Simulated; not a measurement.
# Cs2AuCl4, a composed functional: a self-consistent calculation at fixed positions

Program: an electronic-structure code (development build), plane waves with its own PAW datasets. The cell is a known structure type with other elements put in, then strained and with its atoms displaced. It was generated, and needn't be a real material.

## Input

Lengths are in Å, energies in eV and positions fractional. Keys for the starting density, mixing and convergence are left out.

```yaml
crystal:
  lattice:
    - [0.04973, 5.135858, 0.07829]
    - [5.305602, 0.04973, 0.017115]
    - [2.650204, 2.467172, -8.3169]
  atoms:
    - { symbol: Cs, position: [0.369206, 0.35373, 0.295533] }
    - { symbol: Cs, position: [0.659921, 0.651935, 0.708847] }
    - { symbol: Au, position: [0.978091, 0.020899, 0.002852] }
    - { symbol: Cl, position: [0.132387, 0.147404, 0.706959] }
    - { symbol: Cl, position: [0.819634, 0.836979, 0.302421] }
    - { symbol: Cl, position: [0.499747, 0.989166, 0.001361] }
    - { symbol: Cl, position: [0.999003, 0.496165, 0.007219] }
kpoints:
  mp_grid: { grid: [4, 4, 2], shift: [0.0, 0.5, 0.0] }
magnetization:
  spin_polarized: false
scf:
  occupations: { method: fermi_dirac }
  lower_state_search: "off"
hamiltonian:
  pseudopotentials: { kind: paw }
  xc: { exchange: r2scan, correlation: pbe }
basis:
  ecutwfc: 500
```

## Result

- Free energy: -28877.4650 eV per cell, -4125.3521 eV per atom (its zero depends on the PAW datasets)
- Energy extrapolated to zero smearing: -28877.4233 eV per cell
- Valence electrons: 65
- k-points at the start of the run: 16
- Spin: not polarised

Electrons near each atom are the smooth valence density's integral over a sphere (radii in Å: Cs 1.40, Au 1.40, Cl 1.28). The spheres may overlap, only waves up to 11 Å⁻¹ are summed, and the values aren't ionic charges.

| Atom | Electrons |
|---|---|
| Cs 1 | 6.69 |
| Cs 2 | 6.69 |
| Au 3 | 17.70 |
| Cl 4 | 6.25 |
| Cl 5 | 6.24 |
| Cl 6 | 6.27 |
| Cl 7 | 6.24 |

Long-wave Fourier components of the smooth valence density, as its integral over the cell times exp(-iG·r), in electrons:

| h k l | d, Å | Re | Im |
|---|---|---|---|
| 0 0 1 | 8.362 | 22.8 | -0.50 |
| 0 1 0 | 5.065 | 14.9 | -1.38 |
| 0 1 1 | 5.048 | 15.3 | -1.52 |
| 1 0 0 | 4.949 | 14.5 | 3.73 |
| 1 0 1 | 4.866 | 15.5 | 3.22 |
| 0 0 2 | 4.181 | 7.69 | -0.33 |
| 0 1 -1 | 3.854 | 13.1 | -2.29 |
| 1 0 -1 | 3.834 | 13.0 | 0.08 |
| 0 1 2 | 3.831 | 13.1 | -2.04 |
| 1 1 1 | 3.724 | 22.0 | 0.12 |
| 1 0 2 | 3.721 | 13.0 | -0.65 |
| 1 -1 0 | 3.655 | 21.3 | 4.25 |
| 1 1 0 | 3.436 | -0.70 | -0.74 |
| 1 -1 -1 | 3.370 | -0.29 | 3.52 |

This state isn't known to be the ground state.
